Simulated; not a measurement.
# Ti4Os4Rh2Fe2, a composed functional +U: a self-consistent calculation at fixed positions

Program: an electronic-structure code (development build), plane waves with its own PAW datasets. The cell is a stack of two films. It was generated, and needn't be a real material.

## Input

Lengths are in Å, energies in eV and positions fractional. Keys for the starting density, mixing and convergence are left out.

```yaml
crystal:
  lattice:
    - [3.126908, -0.008234, -0.020258]
    - [0.008234, -3.018638, -0.029853]
    - [-0.126637, 0.186621, 19.193948]
  atoms:
    - { symbol: Ti, position: [0.249422, 0.598588, 0.042725], spin: 1.0 }
    - { symbol: Ti, position: [0.225514, 0.629201, 0.206426], spin: -1.0 }
    - { symbol: Ti, position: [0.241808, 0.627541, 0.372687], spin: 1.0 }
    - { symbol: Ti, position: [0.241876, 0.580748, 0.54292], spin: -1.0 }
    - { symbol: Os, position: [0.727212, 0.079053, 0.12538], spin: 2.0 }
    - { symbol: Os, position: [0.712209, 0.087636, 0.289794], spin: -2.0 }
    - { symbol: Os, position: [0.750878, 0.099621, 0.454198], spin: 2.0 }
    - { symbol: Os, position: [0.754564, 0.096553, 0.62184], spin: -2.0 }
    - { symbol: Rh, position: [0.678842, 0.545861, 0.793332], spin: 1.0 }
    - { symbol: Rh, position: [0.676183, 0.572938, 0.947283], spin: -1.0 }
    - { symbol: Fe, position: [0.190636, 0.045092, 0.711], spin: 4.0 }
    - { symbol: Fe, position: [0.186151, 0.063949, 0.868605], spin: -4.0 }
kpoints:
  mp_grid: { grid: [6, 6, 1], shift: [0.5, 0.0, 0.5] }
magnetization:
  spin_polarized: true
scf:
  occupations: { method: fermi_dirac }
hamiltonian:
  pseudopotentials: { kind: paw }
  xc: { exchange: { b88: 0.34, rpbe: 0.66 }, correlation: pbesol }
  hubbard:
    projectors: atomic
    sites:
      - { species: Fe, l: d, u_eff: 5.05 }
      - { species: Os, l: d, u_eff: 3.15 }
      - { species: Ti, l: d, u_eff: 2.42 }
basis:
  ecutwfc: 420
```

## Result

- Free energy: -77520.4613 eV per cell, -6460.0384 eV per atom (its zero depends on the PAW datasets)
- Energy extrapolated to zero smearing: -77520.3679 eV per cell
- Valence electrons: 178
- k-points at the start of the run: 18
- Spin: collinear
- Total spin moment of the cell: about 0.1 μB

Electrons near each atom are the smooth valence density's integral over a sphere (radii in Å: Ti 1.40, Os 1.40, Rh 1.40, Fe 1.40). The spheres may overlap, only waves up to 11 Å⁻¹ are summed, and the values aren't ionic charges. The spin moments are the program's own, from other spheres that don't overlap.

| Atom | Electrons | Spin moment, μB |
|---|---|---|
| Ti 1 | 11.27 | 0.08 |
| Ti 2 | 11.23 | 0.01 |
| Ti 3 | 11.22 | 0.02 |
| Ti 4 | 11.15 | 0.07 |
| Os 5 | 15.09 | -0.05 |
| Os 6 | 15.06 | -0.02 |
| Os 7 | 15.01 | -0.03 |
| Os 8 | 15.18 | 0.11 |
| Rh 9 | 16.33 | -0.03 |
| Rh 10 | 16.44 | -0.18 |
| Fe 11 | 15.82 | 3.13 |
| Fe 12 | 15.54 | -3.30 |

Long-wave Fourier components of the smooth valence density, as its integral over the cell times exp(-iG·r), in electrons:

| h k l | d, Å | Re | Im |
|---|---|---|---|
| 0 0 1 | 19.190 | 2.99 | 8.80 |
| 0 0 2 | 9.595 | -6.50 | 5.53 |
| 0 0 3 | 6.397 | -4.66 | 0.85 |
| 0 0 4 | 4.798 | -5.48 | 1.48 |
| 0 0 5 | 3.838 | -4.87 | -0.05 |
| 0 0 6 | 3.198 | -4.95 | 6.93 |
| 1 0 0 | 3.127 | -2.39 | 6.38 |
| 1 0 -1 | 3.092 | -9.62 | -4.16 |
| 1 0 1 | 3.080 | -0.20 | 2.29 |
| 0 1 0 | 3.018 | 10.0 | -1.27 |
| 0 1 -1 | 2.990 | -18.9 | 5.12 |
| 1 0 -2 | 2.984 | -2.09 | 6.83 |
| 0 1 1 | 2.973 | -8.24 | 11.9 |
| 1 0 2 | 2.962 | -2.89 | 0.30 |

This state isn't known to be the ground state.
